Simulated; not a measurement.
# K2F6RhCa, PBE: a self-consistent calculation at fixed positions

Program: an electronic-structure code (development build), plane waves with its own PAW datasets. The cell is a known structure type with other elements put in, then strained and with its atoms displaced. It was generated, and needn't be a real material.

## Input

Lengths are in Å, energies in eV and positions fractional. Keys for the starting density, mixing and convergence are left out.

```yaml
crystal:
  lattice:
    - [-0.017783, 4.355953, 4.345518]
    - [4.304959, 0.006504, 4.32123]
    - [4.319123, 4.34583, -0.00766]
  atoms:
    - { symbol: K, position: [0.282017, 0.239862, 0.219738] }
    - { symbol: K, position: [0.738905, 0.77293, 0.751684] }
    - { symbol: F, position: [0.727269, 0.274397, 0.221461] }
    - { symbol: F, position: [0.26541, 0.739779, 0.256483] }
    - { symbol: F, position: [0.255943, 0.752891, 0.719963] }
    - { symbol: F, position: [0.747193, 0.222814, 0.752743] }
    - { symbol: F, position: [0.27563, 0.219457, 0.746156] }
    - { symbol: F, position: [0.803783, 0.771201, 0.248762] }
    - { symbol: Rh, position: [0.020878, 0.042524, 0.979254] }
    - { symbol: Ca, position: [0.514564, 0.491014, 0.503164] }
kpoints:
  mp_grid: { grid: [4, 4, 4], shift: [0.5, 0.5, 0.5] }
magnetization:
  spin_polarized: false
scf:
  occupations: { method: fermi_dirac }
  lower_state_search: "off"
hamiltonian:
  pseudopotentials: { kind: paw }
  xc: pbe
basis:
  ecutwfc: 420
```

## Result

- Free energy: -16153.6162 eV per cell, -1615.3616 eV per atom (its zero depends on the PAW datasets)
- Energy extrapolated to zero smearing: -16153.5415 eV per cell
- Valence electrons: 87
- k-points at the start of the run: 32
- Spin: not polarised

Electrons near each atom are the smooth valence density's integral over a sphere (radii in Å: K 1.40, F 0.96, Rh 1.40, Ca 1.40). The spheres may overlap, only waves up to 11 Å⁻¹ are summed, and the values aren't ionic charges.

| Atom | Electrons |
|---|---|
| K 1 | 7.80 |
| K 2 | 7.80 |
| F 3 | 6.72 |
| F 4 | 6.69 |
| F 5 | 6.70 |
| F 6 | 6.71 |
| F 7 | 6.77 |
| F 8 | 6.67 |
| Rh 9 | 16.16 |
| Ca 10 | 8.87 |

Long-wave Fourier components of the smooth valence density, as its integral over the cell times exp(-iG·r), in electrons:

| h k l | d, Å | Re | Im |
|---|---|---|---|
| 1 0 0 | 5.026 | 3.59 | -1.34 |
| 0 0 1 | 5.010 | 7.29 | 2.06 |
| 1 1 1 | 4.998 | 6.81 | -3.95 |
| 0 1 0 | 4.989 | 9.22 | -3.86 |
| 1 0 1 | 4.348 | 19.3 | -0.19 |
| 1 1 0 | 4.337 | 19.9 | -0.76 |
| 0 1 1 | 4.321 | 20.1 | -1.75 |
| 2 1 1 | 3.076 | 16.4 | 0.84 |
| 1 0 -1 | 3.072 | 15.6 | -0.53 |
| 1 -1 0 | 3.066 | 15.1 | -2.47 |
| 0 1 -1 | 3.065 | 14.6 | -9.87 |
| 1 1 2 | 3.063 | 15.4 | -7.11 |
| 1 2 1 | 3.050 | 14.8 | -3.20 |
| 2 0 1 | 2.625 | 7.15 | -1.81 |

This state isn't known to be the ground state.
